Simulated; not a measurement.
# TbIrN6Ba2, a composed functional: a self-consistent calculation at fixed positions

Program: an electronic-structure code (development build), plane waves with its own PAW datasets. The cell is a known structure type with other elements put in, at an estimated volume. It was generated, and needn't be a real material.

## Input

Lengths are in Å, energies in eV and positions fractional. Keys for the starting density, mixing and convergence are left out.

```yaml
crystal:
  lattice:
    - [0.0, 4.24858, 4.24858]
    - [4.24858, 0.0, 4.24858]
    - [4.24858, 4.24858, 0.0]
  atoms:
    - { symbol: Tb, position: [0.5, 0.5, 0.5] }
    - { symbol: Ir, position: [0.0, 0.0, 0.0] }
    - { symbol: "N", position: [0.765, 0.235, 0.235] }
    - { symbol: "N", position: [0.235, 0.765, 0.235] }
    - { symbol: "N", position: [0.235, 0.765, 0.765] }
    - { symbol: "N", position: [0.765, 0.235, 0.765] }
    - { symbol: "N", position: [0.235, 0.235, 0.765] }
    - { symbol: "N", position: [0.765, 0.765, 0.235] }
    - { symbol: Ba, position: [0.25, 0.25, 0.25] }
    - { symbol: Ba, position: [0.75, 0.75, 0.75] }
kpoints:
  mp_grid: { grid: [4, 4, 4], shift: [0.0, 0.0, 0.0] }
magnetization:
  spin_polarized: false
scf:
  occupations: { method: gaussian, width: 0.0473 }
  lower_state_search: standard
hamiltonian:
  pseudopotentials: { kind: paw }
  xc: { exchange: r2scan, correlation: pbe }
basis:
  ecutwfc: 500
```

## Result

- Free energy: -36133.5170 eV per cell, -3613.3517 eV per atom (its zero depends on the PAW datasets)
- Energy extrapolated to zero smearing: -36133.5141 eV per cell
- Valence electrons: 86
- k-points at the start of the run: 36 (the crystal's symmetry wasn't imposed)
- Spin: not polarised

Electrons near each atom are the smooth valence density's integral over a sphere (radii in Å: Tb 1.40, Ir 1.40, N 1.02, Ba 1.40). The spheres may overlap, only waves up to 11 Å⁻¹ are summed, and the values aren't ionic charges.

| Atom | Electrons |
|---|---|
| Tb 1 | 17.17 |
| Ir 2 | 16.60 |
| N 3 | 4.75 |
| N 4 | 4.75 |
| N 5 | 4.75 |
| N 6 | 4.75 |
| N 7 | 4.75 |
| N 8 | 4.75 |
| Ba 9 | 7.38 |
| Ba 10 | 7.38 |

Long-wave Fourier components of the smooth valence density, as its integral over the cell times exp(-iG·r), in electrons:

| h k l | d, Å | Re | Im |
|---|---|---|---|
| 0 0 1 | 4.906 | 0.59 | 0.00 |
| 0 1 0 | 4.906 | 0.59 | 0.00 |
| 1 0 0 | 4.906 | 0.59 | 0.00 |
| 1 1 1 | 4.906 | 0.59 | 0.00 |
| 0 1 1 | 4.249 | 24.3 | 0.00 |
| 1 0 1 | 4.249 | 24.3 | 0.00 |
| 1 1 0 | 4.249 | 24.3 | 0.00 |
| 0 1 -1 | 3.004 | 21.4 | 0.00 |
| 1 0 -1 | 3.004 | 21.4 | 0.00 |
| 1 1 2 | 3.004 | 21.4 | 0.00 |
| 1 -1 0 | 3.004 | 21.4 | 0.00 |
| 1 2 1 | 3.004 | 21.4 | 0.00 |
| 2 1 1 | 3.004 | 21.4 | 0.00 |
| 0 1 2 | 2.562 | -2.41 | 0.00 |

This state isn't known to be the ground state.
